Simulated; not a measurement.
# O8Ta2Lu2, PBE: a self-consistent calculation at fixed positions

Program: an electronic-structure code (development build), plane waves with its own PAW datasets. The cell is a slab in vacuum. It was generated, and needn't be a real material.

## Input

Lengths are in Å, energies in eV and positions fractional. Keys for the starting density, mixing and convergence are left out.

```yaml
crystal:
  lattice:
    - [5.090365, 0.0, 0.0]
    - [-0.003286, -5.463561, 0.0]
    - [0.0, 0.0, 22.0477419]
  atoms:
    - { symbol: O, position: [0.175627, 0.077703, 0.56534608] }
    - { symbol: O, position: [0.744246, 0.084084, 0.39694385] }
    - { symbol: O, position: [0.683446, 0.917178, 0.51840672] }
    - { symbol: O, position: [0.217179, 0.917274, 0.44824025] }
    - { symbol: O, position: [0.246618, 0.431539, 0.42313204] }
    - { symbol: O, position: [0.657607, 0.428546, 0.54222804] }
    - { symbol: O, position: [0.698912, 0.565669, 0.42066024] }
    - { symbol: O, position: [0.199602, 0.564882, 0.5436853] }
    - { symbol: Ta, position: [0.895389, 0.299262, 0.60216423] }
    - { symbol: Ta, position: [0.957041, 0.689701, 0.48110753] }
    - { symbol: Lu, position: [0.405445, 0.768434, 0.60305615] }
    - { symbol: Lu, position: [0.4543, 0.227115, 0.48098138] }
kpoints:
  mp_grid: { grid: [4, 4, 1], shift: [0.0, 0.0, 0.0] }
magnetization:
  spin_polarized: false
scf:
  occupations: { method: fermi_dirac }
hamiltonian:
  pseudopotentials: { kind: paw }
  xc: pbe
basis:
  ecutwfc: 420
efield:
  axis: 3
  dipole_correction: true
```

## Result

- Free energy: -53865.1722 eV per cell, -4488.7643 eV per atom (its zero depends on the PAW datasets)
- Energy extrapolated to zero smearing: -53864.9479 eV per cell
- Valence electrons: 124
- k-points at the start of the run: 10
- Spin: not polarised

Electrons near each atom are the smooth valence density's integral over a sphere (radii in Å: O 0.95, Ta 1.40, Lu 1.40). The spheres may overlap, only waves up to 11 Å⁻¹ are summed, and the values aren't ionic charges.

| Atom | Electrons |
|---|---|
| O 1 | 5.64 |
| O 2 | 5.16 |
| O 3 | 5.66 |
| O 4 | 5.58 |
| O 5 | 5.45 |
| O 6 | 5.76 |
| O 7 | 5.43 |
| O 8 | 5.78 |
| Ta 9 | 11.03 |
| Ta 10 | 11.43 |
| Lu 11 | 22.91 |
| Lu 12 | 23.30 |

Long-wave Fourier components of the smooth valence density, as the integral over the cell of the density times exp(-iG·r), in electrons:

| h k l | d, Å | Re | Im |
|---|---|---|---|
| 0 0 1 | 22.048 | -111 | 13.0 |
| 0 0 2 | 11.024 | 77.7 | -18.7 |
| 0 0 3 | 7.349 | -37.2 | 14.1 |
| 0 0 4 | 5.512 | 3.68 | -1.80 |
| 0 1 0 | 5.464 | -2.05 | -0.39 |
| 0 1 1 | 5.303 | -6.71 | 1.97 |
| 0 1 -1 | 5.303 | 10.6 | 2.21 |
| 1 0 0 | 5.090 | -22.7 | -10.1 |
| 1 0 1 | 4.960 | 26.6 | 5.66 |
| 1 0 -1 | 4.960 | 14.5 | 13.0 |
| 0 1 2 | 4.895 | 12.4 | -6.53 |
| 0 1 -2 | 4.895 | -15.4 | -6.41 |
| 1 0 2 | 4.622 | -24.3 | -1.73 |
| 1 0 -2 | 4.622 | -5.75 | -12.3 |

This state isn't known to be the ground state.
